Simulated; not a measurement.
# Mg3Sb2, r2SCAN0: a self-consistent calculation at fixed positions

Program: an electronic-structure code (development build), plane waves with its own PAW datasets. The cell matches entry 1539534 of the Crystallography Open Database, at 0.978 times its volume per atom.

## Input

Lengths are in Å, energies in eV and positions fractional. Keys for the starting density, mixing and convergence are left out.

```yaml
crystal:
  lattice:
    - [2.269861, 3.931511, 0.0]
    - [-2.269861, 3.931511, 0.0]
    - [0.0, 0.0, 7.176395]
  atoms:
    - { symbol: Mg, position: [0.0, 0.0, 0.0] }
    - { symbol: Sb, position: [0.3333, 0.3334, 0.235] }
    - { symbol: Sb, position: [0.6667, 0.6666, 0.765] }
    - { symbol: Mg, position: [0.3333, 0.3334, 0.63] }
    - { symbol: Mg, position: [0.6667, 0.6666, 0.37] }
kpoints:
  mp_grid: { grid: [3, 3, 2], shift: [0, 0, 0] }
magnetization:
  spin_polarized: false
scf:
  occupations: { method: fermi_dirac }
hamiltonian:
  pseudopotentials: { kind: paw }
  xc: r2scan0
basis:
  ecutwfc: 500
```

## Result

The hybrid ran on the mesh above. Its free energy and density were then corrected to a 5×5×3 mesh, by adding the change that an r2SCAN run showed between the two meshes.

- Free energy: -18779.4244 eV per cell, -3755.8849 eV per atom (its zero depends on the PAW datasets)
- Valence electrons: 60
- k-points at the start of the run: 8
- Spin: not polarised

Electrons near each atom are the smooth valence density's integral over a sphere (radii in Å: Mg 1.40, Sb 1.40). The spheres may overlap, only waves up to 11 Å⁻¹ are summed, and the values aren't ionic charges.

| Atom | Electrons |
|---|---|
| Mg 1 | 8.63 |
| Sb 2 | 13.34 |
| Sb 3 | 13.34 |
| Mg 4 | 8.95 |
| Mg 5 | 8.95 |

Long-wave Fourier components of the smooth valence density, as its integral over the cell times exp(-iG·r), in electrons:

| h k l | d, Å | Re | Im |
|---|---|---|---|
| 0 0 1 | 7.176 | -0.88 | 0.00 |
| 0 1 0 | 3.932 | -11.0 | 0.00 |
| 1 0 0 | 3.932 | -11.0 | 0.00 |
| 1 1 0 | 3.932 | -11.0 | 0.00 |
| 0 0 2 | 3.588 | -13.6 | 0.00 |
| 0 1 1 | 3.448 | 3.82 | 0.00 |
| 0 1 -1 | 3.448 | 19.4 | 0.00 |
| 1 0 1 | 3.448 | 3.81 | 0.00 |
| 1 0 -1 | 3.448 | 19.4 | 0.00 |
| 1 1 1 | 3.448 | 19.4 | 0.00 |
| 1 1 -1 | 3.448 | 3.81 | 0.00 |
| 0 1 2 | 2.650 | 0.75 | 0.00 |
| 0 1 -2 | 2.650 | 28.9 | 0.00 |
| 1 0 2 | 2.650 | 0.74 | 0.00 |

This state isn't known to be the ground state.
